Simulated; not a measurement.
# CrO2H, ωPBEh: a self-consistent calculation at fixed positions

Program: an electronic-structure code (development build), plane waves with its own PAW datasets. The cell is strained, with displaced atoms. It was generated, and needn't be a real material.

## Input

Lengths are in Å, energies in eV and positions fractional. Keys for the starting density, mixing and convergence are left out.

```yaml
crystal:
  lattice:
    - [2.986707, 0.081982, -0.007233]
    - [-1.422355, 2.564684, 0.043111]
    - [-0.05822, -1.668466, 4.538944]
  atoms:
    - { symbol: Cr, position: [0.981887, 0.996868, 0.987448], spin: 3.0 }
    - { symbol: O, position: [0.614852, 0.202946, 0.794808] }
    - { symbol: O, position: [0.414416, 0.783236, 0.234675] }
    - { symbol: H, position: [0.523474, 0.987439, 0.47179] }
kpoints:
  mp_grid: { grid: [4, 4, 2], shift: [0, 0, 0] }
magnetization:
  spin_polarized: true
scf:
  occupations: { method: cold, width: 0.0258 }
hamiltonian:
  pseudopotentials: { kind: paw }
  xc: wpbeh
basis:
  ecutwfc: 420
```

## Result

The hybrid ran on the mesh above. Its free energy and density were then corrected to a 7×7×4 mesh, by adding the change that a PBE run showed between the two meshes.

- Free energy: -4530.5563 eV per cell, -1132.6391 eV per atom (its zero depends on the PAW datasets)
- Valence electrons: 27
- k-points at the start of the run: 20
- Spin: collinear
- Total spin moment of the cell: about 3.0 μB

Electrons near each atom are the smooth valence density's integral over a sphere (radii in Å: Cr 1.40, O 0.95, H 0.66). The spheres may overlap, only waves up to 11 Å⁻¹ are summed, and the values aren't ionic charges. The spin moments are the program's own, from other spheres that don't overlap.

| Atom | Electrons | Spin moment, μB |
|---|---|---|
| Cr 1 | 14.08 | 2.32 |
| O 2 | 5.85 | 0.01 |
| O 3 | 5.86 | 0.00 |
| H 4 | 0.81 | 0.01 |

Long-wave Fourier components of the smooth valence density, as the integral over the cell of the density times exp(-iG·r), in electrons:

| h k l | d, Å | Re | Im |
|---|---|---|---|
| 0 0 1 | 4.564 | 12.6 | 0.57 |
| 1 0 0 | 2.608 | 1.35 | 1.65 |
| 0 1 -1 | 2.542 | 0.66 | -1.45 |
| 1 -1 0 | 2.496 | 1.68 | 1.66 |
| 1 0 -1 | 2.464 | 11.7 | 0.18 |
| 0 1 0 | 2.457 | 10.4 | 0.26 |
| 1 -1 1 | 2.357 | 11.5 | 0.47 |
| 0 0 2 | 2.282 | 1.20 | 2.55 |
| 1 0 1 | 2.107 | 2.49 | 2.27 |
| 1 -1 -1 | 2.054 | 2.26 | 0.19 |
| 0 1 -2 | 2.042 | 3.42 | -1.87 |
| 0 1 1 | 1.915 | 11.7 | 0.25 |
| 1 0 -2 | 1.895 | 11.5 | 0.38 |
| 1 -1 2 | 1.840 | 10.4 | -0.18 |

This state isn't known to be the ground state. The atoms' spin moments are those before the correction to the finer mesh. A hybrid can settle in a wrong state on a partly filled d or f shell, so these values are doubtful.
